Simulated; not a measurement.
# BTmRh3, r2SCAN: a self-consistent calculation at fixed positions

Program: an electronic-structure code (development build), plane waves with its own PAW datasets. The cell matches entry 1511316 of the Crystallography Open Database, at 1.024 times its volume per atom.

## Input

Lengths are in Å, energies in eV and positions fractional. Keys for the starting density, mixing and convergence are left out.

```yaml
crystal:
  lattice:
    - [4.161803, 0.0, 0.0]
    - [0.0, 4.161803, 0.0]
    - [0.0, 0.0, 4.161803]
  atoms:
    - { symbol: B, position: [0.5, 0.5, 0.5] }
    - { symbol: Tm, position: [0.0, 0.0, 0.0] }
    - { symbol: Rh, position: [0.0, 0.5, 0.5] }
    - { symbol: Rh, position: [0.5, 0.0, 0.5] }
    - { symbol: Rh, position: [0.5, 0.5, 0.0] }
kpoints:
  mp_grid: { grid: [4, 4, 4], shift: [0.5, 0.5, 0.5] }
magnetization:
  spin_polarized: false
scf:
  occupations: { method: fermi_dirac, width: 0.1259 }
  lower_state_search: standard
hamiltonian:
  pseudopotentials: { kind: paw }
  xc: r2scan
basis:
  ecutwfc: 500
```

## Result

- Free energy: -32327.8777 eV per cell, -6465.5755 eV per atom (its zero depends on the PAW datasets)
- Energy extrapolated to zero smearing: -32327.5799 eV per cell
- Valence electrons: 77
- k-points at the start of the run: 32 (the crystal's symmetry wasn't imposed)
- Spin: not polarised

Electrons near each atom are the smooth valence density's integral over a sphere (radii in Å: B 1.15, Tm 1.40, Rh 1.40). The spheres may overlap, only waves up to 11 Å⁻¹ are summed, and the values aren't ionic charges.

| Atom | Electrons |
|---|---|
| B 1 | 3.54 |
| Tm 2 | 20.99 |
| Rh 3 | 16.51 |
| Rh 4 | 16.51 |
| Rh 5 | 16.51 |

Long-wave Fourier components of the smooth valence density, as its integral over the cell times exp(-iG·r), in electrons:

| h k l | d, Å | Re | Im |
|---|---|---|---|
| 0 0 1 | 4.162 | 3.19 | 0.00 |
| 0 1 0 | 4.162 | 3.19 | 0.00 |
| 1 0 0 | 4.162 | 3.19 | 0.00 |
| 0 1 1 | 2.943 | 6.28 | 0.00 |
| 0 1 -1 | 2.943 | 6.28 | 0.00 |
| 1 0 1 | 2.943 | 6.28 | 0.00 |
| 1 0 -1 | 2.943 | 6.28 | 0.00 |
| 1 1 0 | 2.943 | 6.28 | 0.00 |
| 1 -1 0 | 2.943 | 6.28 | 0.00 |
| 1 1 1 | 2.403 | 38.3 | 0.00 |
| 1 1 -1 | 2.403 | 38.3 | 0.00 |
| 1 -1 1 | 2.403 | 38.3 | 0.00 |
| 1 -1 -1 | 2.403 | 38.3 | 0.00 |
| 0 0 2 | 2.081 | 33.8 | 0.00 |

This state isn't known to be the ground state.
